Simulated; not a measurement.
# LiCs2F6Ga, a composed functional: a self-consistent calculation at fixed positions

Program: an electronic-structure code (development build), plane waves with its own PAW datasets. The cell is disordered. It was generated, and needn't be a real material.

## Input

Lengths are in Å, energies in eV and positions fractional. Keys for the starting density, mixing and convergence are left out.

```yaml
crystal:
  lattice:
    - [6.008693, 1.244732, 0.224622]
    - [-0.071071, 5.165871, -0.126053]
    - [-0.2556, 0.59646, 6.140353]
  atoms:
    - { symbol: Li, position: [0.337208, 0.88917, 0.759493] }
    - { symbol: Cs, position: [0.905116, 0.042094, 0.088613] }
    - { symbol: Cs, position: [0.29573, 0.431655, 0.414065] }
    - { symbol: F, position: [0.531848, 0.489631, 0.833564] }
    - { symbol: F, position: [0.328243, 0.256908, 0.907958] }
    - { symbol: F, position: [0.699169, 0.072843, 0.502238] }
    - { symbol: F, position: [0.022712, 0.444285, 0.794691] }
    - { symbol: F, position: [0.506625, 0.880357, 0.449492] }
    - { symbol: F, position: [0.568797, 0.168817, 0.766485] }
    - { symbol: Ga, position: [0.749392, 0.724114, 0.693512] }
kpoints:
  mp_grid: { grid: [3, 4, 3], shift: [0.5, 0.0, 0.5] }
magnetization:
  spin_polarized: false
scf:
  occupations: { method: fermi_dirac, width: 0.0141 }
  lower_state_search: "off"
hamiltonian:
  pseudopotentials: { kind: paw }
  xc:
    exchange: { pbe: { weight: 1.0, kappa: 1.202, mu: 0.1941 } }
    correlation: pbesol
basis:
  ecutwfc: 420
```

## Result

- Free energy: -20155.4509 eV per cell, -2015.5451 eV per atom (its zero depends on the PAW datasets)
- Energy extrapolated to zero smearing: -20155.4505 eV per cell
- Valence electrons: 76
- k-points at the start of the run: 19
- Spin: not polarised

Electrons near each atom are the smooth valence density's integral over a sphere (radii in Å: Li 1.40, Cs 1.40, F 0.96, Ga 1.40). The spheres may overlap, only waves up to 11 Å⁻¹ are summed, and the values aren't ionic charges.

| Atom | Electrons |
|---|---|
| Li 1 | 2.68 |
| Cs 2 | 6.71 |
| Cs 3 | 6.72 |
| F 4 | 6.70 |
| F 5 | 6.65 |
| F 6 | 6.74 |
| F 7 | 6.65 |
| F 8 | 6.74 |
| F 9 | 6.68 |
| Ga 10 | 11.96 |

Long-wave Fourier components of the smooth valence density, as its integral over the cell times exp(-iG·r), in electrons:

| h k l | d, Å | Re | Im |
|---|---|---|---|
| 0 0 1 | 6.158 | -5.51 | 26.8 |
| 1 0 0 | 6.030 | -15.7 | 10.7 |
| 0 1 0 | 5.063 | 1.18 | -4.90 |
| 1 0 1 | 4.312 | -0.64 | -14.6 |
| 1 0 -1 | 4.305 | 17.2 | -0.21 |
| 1 1 0 | 4.295 | -15.8 | 12.2 |
| 0 1 1 | 4.055 | -6.31 | -20.3 |
| 0 1 -1 | 3.781 | -6.59 | -0.92 |
| 1 1 1 | 3.629 | 6.99 | -14.7 |
| 1 -1 0 | 3.562 | 5.77 | 7.97 |
| 1 1 -1 | 3.425 | 7.86 | 11.0 |
| 1 -1 -1 | 3.151 | 0.69 | -13.7 |
| 0 0 2 | 3.079 | -6.39 | 11.5 |
| 1 -1 1 | 3.020 | 18.1 | -5.75 |

This state isn't known to be the ground state.
